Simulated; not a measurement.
# N2C2BH4I, r2SCAN: a self-consistent calculation at fixed positions

Program: an electronic-structure code (development build), plane waves with its own PAW datasets. The system is an isolated atom, molecule or cluster in a periodic box.

## Input

Lengths are in Å, energies in eV and positions fractional. Keys for the starting density, mixing and convergence are left out.

```yaml
crystal:
  lattice:
    - [12.049494, 0.0, 0.0]
    - [0.0, 11.882482, 0.0]
    - [0.0, 0.0, 15.021737]
  atoms:
    - { symbol: "N", position: [0.577399139, 0.447349434, 0.666305137] }
    - { symbol: "N", position: [0.607031233, 0.48869055, 0.578881813] }
    - { symbol: C, position: [0.537676452, 0.517463787, 0.51927324] }
    - { symbol: C, position: [0.583087837, 0.559264857, 0.428850002] }
    - { symbol: B, position: [0.570289178, 0.494787058, 0.353721519] }
    - { symbol: H, position: [0.621977938, 0.491383735, 0.709464534] }
    - { symbol: H, position: [0.604204847, 0.367292579, 0.66714829] }
    - { symbol: I, position: [0.362201718, 0.506592979, 0.538005704] }
    - { symbol: H, position: [0.637798282, 0.632707421, 0.429937182] }
    - { symbol: H, position: [0.557124038, 0.442146759, 0.290535466] }
kpoints:
  mp_grid: { grid: [1, 1, 1], shift: [0.0, 0.0, 0.0] }
magnetization:
  spin_polarized: false
scf:
  occupations: { method: fermi_dirac }
  lower_state_search: "off"
hamiltonian:
  pseudopotentials: { kind: paw }
  xc: r2scan
basis:
  ecutwfc: 500
```

## Result

- Free energy: -9016.9193 eV per cell, -901.6919 eV per atom (its zero depends on the PAW datasets)
- Energy extrapolated to zero smearing: -9016.9193 eV per cell
- Valence electrons: 42
- k-points at the start of the run: 1
- Spin: not polarised

Electrons near each atom are the smooth valence density's integral over a sphere (radii in Å: N 1.02, C 1.06, B 1.15, H 0.66, I 1.40). The spheres may overlap, only waves up to 11 Å⁻¹ are summed, and the values aren't ionic charges.

| Atom | Electrons |
|---|---|
| N 1 | 5.49 |
| N 2 | 5.42 |
| C 3 | 4.53 |
| C 4 | 4.47 |
| B 5 | 3.30 |
| H 6 | 1.02 |
| H 7 | 0.99 |
| I 8 | 15.13 |
| H 9 | 0.83 |
| H 10 | 0.81 |

Long-wave Fourier components of the smooth valence density, as its integral over the cell times exp(-iG·r), in electrons:

| h k l | d, Å | Re | Im |
|---|---|---|---|
| 0 0 1 | 15.022 | -34.0 | 7.48 |
| 1 0 0 | 12.050 | -31.3 | -0.99 |
| 0 1 0 | 11.883 | -39.3 | 0.14 |
| 1 0 1 | 9.399 | 25.6 | -1.58 |
| 1 0 -1 | 9.399 | 24.2 | 8.83 |
| 0 1 1 | 9.319 | 34.4 | -8.48 |
| 0 1 -1 | 9.319 | 29.5 | 5.76 |
| 1 1 0 | 8.461 | 30.0 | 1.57 |
| 1 -1 0 | 8.461 | 28.5 | 1.38 |
| 0 0 2 | 7.511 | 17.8 | -10.7 |
| 1 1 1 | 7.372 | -26.2 | 3.52 |
| 1 1 -1 | 7.372 | -20.8 | -9.32 |
| 1 -1 1 | 7.372 | -21.9 | -1.36 |
| 1 -1 -1 | 7.372 | -24.5 | -8.26 |

This state isn't known to be the ground state.
